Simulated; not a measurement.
# Cl8Mo2, PBE0: a self-consistent calculation at fixed positions

Program: an electronic-structure code (development build), plane waves with its own PAW datasets. The cell is a known structure type with other elements put in, then strained and with its atoms displaced. It was generated, and needn't be a real material.

## Input

Lengths are in Å, energies in eV and positions fractional. Keys for the starting density, mixing and convergence are left out.

```yaml
crystal:
  lattice:
    - [0.008616, 6.584281, -0.094324]
    - [5.854653, -3.284575, 0.10738]
    - [-0.59813, 3.376329, -6.105909]
  atoms:
    - { symbol: Cl, position: [0.1812, 0.189673, 0.840431] }
    - { symbol: Cl, position: [0.816588, 0.804496, 0.170615] }
    - { symbol: Cl, position: [0.31048, 0.75779, 0.185414] }
    - { symbol: Cl, position: [0.691239, 0.219167, 0.829545] }
    - { symbol: Cl, position: [0.287953, 0.740796, 0.688133] }
    - { symbol: Cl, position: [0.227124, 0.26962, 0.320035] }
    - { symbol: Cl, position: [0.729654, 0.267805, 0.298066] }
    - { symbol: Cl, position: [0.766405, 0.749097, 0.71384] }
    - { symbol: Mo, position: [0.287207, 0.996063, 0.001017] }
    - { symbol: Mo, position: [0.713006, 0.989797, 0.014325] }
kpoints:
  mp_grid: { grid: [2, 2, 2], shift: [0, 0, 0] }
magnetization:
  spin_polarized: false
scf:
  occupations: { method: fermi_dirac }
hamiltonian:
  pseudopotentials: { kind: paw }
  xc: pbe0
basis:
  ecutwfc: 420
```

## Result

The hybrid ran on the mesh above. Its free energy and density were then corrected to a 4×3×3 mesh, by adding the change that a PBE run showed between the two meshes.

- Free energy: -18565.4483 eV per cell, -1856.5448 eV per atom (its zero depends on the PAW datasets)
- Valence electrons: 84
- k-points at the start of the run: 8
- Spin: not polarised

Electrons near each atom are the smooth valence density's integral over a sphere (radii in Å: Cl 1.28, Mo 1.40). The spheres may overlap, only waves up to 11 Å⁻¹ are summed, and the values aren't ionic charges.

| Atom | Electrons |
|---|---|
| Cl 1 | 6.29 |
| Cl 2 | 6.31 |
| Cl 3 | 6.35 |
| Cl 4 | 6.38 |
| Cl 5 | 6.24 |
| Cl 6 | 6.21 |
| Cl 7 | 6.27 |
| Cl 8 | 6.31 |
| Mo 9 | 12.69 |
| Mo 10 | 12.95 |

Long-wave Fourier components of the smooth valence density, as the integral over the cell of the density times exp(-iG·r), in electrons:

| h k l | d, Å | Re | Im |
|---|---|---|---|
| 0 0 1 | 6.050 | 26.5 | -1.35 |
| 0 1 0 | 5.824 | 26.8 | 1.20 |
| 1 -1 1 | 5.333 | -1.75 | 0.41 |
| 1 0 0 | 5.249 | -5.31 | 0.10 |
| 1 0 1 | 5.132 | -3.96 | 1.31 |
| 1 -1 0 | 5.020 | -3.94 | 2.08 |
| 0 1 -1 | 4.446 | 25.4 | 0.32 |
| 0 1 1 | 3.984 | 19.6 | 1.35 |
| 1 -1 2 | 3.425 | -0.03 | 1.02 |
| 1 0 -1 | 3.347 | -3.69 | 1.43 |
| 1 -2 1 | 3.309 | -0.58 | -0.82 |
| 1 1 0 | 3.299 | -3.05 | -0.24 |
| 2 -1 1 | 3.291 | -14.8 | 0.47 |
| 1 0 2 | 3.257 | -1.54 | -0.49 |

This state isn't known to be the ground state.
